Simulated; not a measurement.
# BiNaCl6, a composed functional: a self-consistent calculation at fixed positions

Program: an electronic-structure code (development build), plane waves with its own PAW datasets. The cell is a known structure type with other elements put in, then strained and with its atoms displaced. It was generated, and needn't be a real material.

## Input

Lengths are in Å, energies in eV and positions fractional. Keys for the starting density, mixing and convergence are left out.

```yaml
crystal:
  lattice:
    - [6.840936, 0.008962, -0.021403]
    - [-3.412707, 5.934268, 0.025598]
    - [-0.024954, -3.943265, 6.307622]
  atoms:
    - { symbol: Bi, position: [0.002818, 0.003049, 0.003869] }
    - { symbol: Na, position: [0.508509, 0.007041, 0.493114] }
    - { symbol: Cl, position: [0.396701, 0.213685, 0.239639] }
    - { symbol: Cl, position: [0.024539, 0.425141, 0.238573] }
    - { symbol: Cl, position: [0.823177, 0.839238, 0.242292] }
    - { symbol: Cl, position: [0.603156, 0.794063, 0.766466] }
    - { symbol: Cl, position: [0.97507, 0.565265, 0.767735] }
    - { symbol: Cl, position: [0.197097, 0.167531, 0.766131] }
kpoints:
  mp_grid: { grid: [3, 4, 3], shift: [0.0, 0.0, 0.0] }
magnetization:
  spin_polarized: false
scf:
  occupations: { method: fermi_dirac, width: 0.032 }
  lower_state_search: "off"
hamiltonian:
  pseudopotentials: { kind: paw }
  xc: { exchange: { rpbe: 0.56, pbe: 0.44 }, correlation: pbe }
basis:
  ecutwfc: 420
```

## Result

- Free energy: -20389.3249 eV per cell, -2548.6656 eV per atom (its zero depends on the PAW datasets)
- Energy extrapolated to zero smearing: -20389.3249 eV per cell
- Valence electrons: 66
- k-points at the start of the run: 19
- Spin: not polarised

Electrons near each atom are the smooth valence density's integral over a sphere (radii in Å: Bi 1.40, Na 1.40, Cl 1.28). The spheres may overlap, only waves up to 11 Å⁻¹ are summed, and the values aren't ionic charges.

| Atom | Electrons |
|---|---|
| Bi 1 | 12.69 |
| Na 2 | 8.07 |
| Cl 3 | 6.17 |
| Cl 4 | 6.16 |
| Cl 5 | 6.16 |
| Cl 6 | 6.15 |
| Cl 7 | 6.14 |
| Cl 8 | 6.15 |

Long-wave Fourier components of the smooth valence density, as its integral over the cell times exp(-iG·r), in electrons:

| h k l | d, Å | Re | Im |
|---|---|---|---|
| 0 0 1 | 6.317 | 7.48 | -0.69 |
| 1 -1 0 | 5.665 | 10.4 | -0.01 |
| 0 1 -1 | 5.659 | 9.96 | 0.85 |
| 1 0 0 | 5.659 | 10.7 | -0.06 |
| 0 1 0 | 5.044 | 17.3 | -1.06 |
| 1 0 -1 | 5.036 | 17.6 | -0.13 |
| 1 -1 1 | 5.004 | 16.8 | -0.49 |
| 1 -1 -1 | 3.714 | 18.4 | 0.31 |
| 1 0 1 | 3.697 | 18.1 | -1.09 |
| 0 1 -2 | 3.695 | 18.3 | -0.26 |
| 1 1 -1 | 3.430 | 4.60 | -0.56 |
| 1 -2 1 | 3.423 | 4.89 | 1.38 |
| 2 -1 0 | 3.420 | 4.58 | -0.81 |
| 0 1 1 | 3.202 | -2.96 | -0.41 |

This state isn't known to be the ground state.
